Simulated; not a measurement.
# Sr2Ag2As2, RPBE: a self-consistent calculation at fixed positions

Program: an electronic-structure code (development build), plane waves with its own PAW datasets. The cell is disordered. It was generated, and needn't be a real material.

## Input

Lengths are in Å, energies in eV and positions fractional. Keys for the starting density, mixing and convergence are left out.

```yaml
crystal:
  lattice:
    - [5.565997, -0.032356, -0.855566]
    - [-0.168297, 5.765115, 0.638577]
    - [0.177168, 0.35357, 4.69914]
  atoms:
    - { symbol: Sr, position: [0.467017, 0.093629, 0.43238] }
    - { symbol: Sr, position: [0.959142, 0.447997, 0.283718] }
    - { symbol: Ag, position: [0.575524, 0.567014, 0.655797] }
    - { symbol: Ag, position: [0.918591, 0.921127, 0.848745] }
    - { symbol: As, position: [0.377618, 0.728406, 0.063951] }
    - { symbol: As, position: [0.223495, 0.285045, 0.856944] }
kpoints:
  mp_grid: { grid: [3, 3, 4], shift: [0.0, 0.5, 0.0] }
magnetization:
  spin_polarized: false
scf:
  occupations: { method: cold, width: 0.0843 }
  lower_state_search: "off"
hamiltonian:
  pseudopotentials: { kind: paw }
  xc: rpbe
basis:
  ecutwfc: 420
```

## Result

- Free energy: -32024.1979 eV per cell, -5337.3663 eV per atom (its zero depends on the PAW datasets)
- Energy extrapolated to zero smearing: -32024.1968 eV per cell
- Valence electrons: 88
- k-points at the start of the run: 19
- Spin: not polarised

Electrons near each atom are the smooth valence density's integral over a sphere (radii in Å: Sr 1.40, Ag 1.40, As 1.40). The spheres may overlap, only waves up to 11 Å⁻¹ are summed, and the values aren't ionic charges.

| Atom | Electrons |
|---|---|
| Sr 1 | 8.15 |
| Sr 2 | 8.14 |
| Ag 3 | 18.12 |
| Ag 4 | 18.02 |
| As 5 | 13.98 |
| As 6 | 14.14 |

Long-wave Fourier components of the smooth valence density, as the integral over the cell of the density times exp(-iG·r), in electrons:

| h k l | d, Å | Re | Im |
|---|---|---|---|
| 0 1 0 | 5.702 | -6.15 | 8.34 |
| 1 0 0 | 5.592 | -7.67 | -6.07 |
| 0 0 1 | 4.609 | 12.0 | 21.5 |
| 1 -1 0 | 4.055 | 23.5 | 9.52 |
| 0 1 1 | 3.946 | 8.27 | 9.28 |
| 1 1 0 | 3.932 | 3.77 | -6.72 |
| 1 0 -1 | 3.760 | 16.9 | -14.4 |
| 1 -1 -1 | 3.411 | 5.64 | -25.1 |
| 1 0 1 | 3.383 | 6.80 | -11.3 |
| 0 1 -1 | 3.307 | 8.30 | 5.58 |
| 1 1 1 | 3.065 | 0.04 | 12.2 |
| 1 1 -1 | 2.923 | 10.1 | -1.24 |
| 0 2 0 | 2.851 | 1.66 | 1.38 |
| 2 0 0 | 2.796 | 12.1 | 10.7 |

This state isn't known to be the ground state.
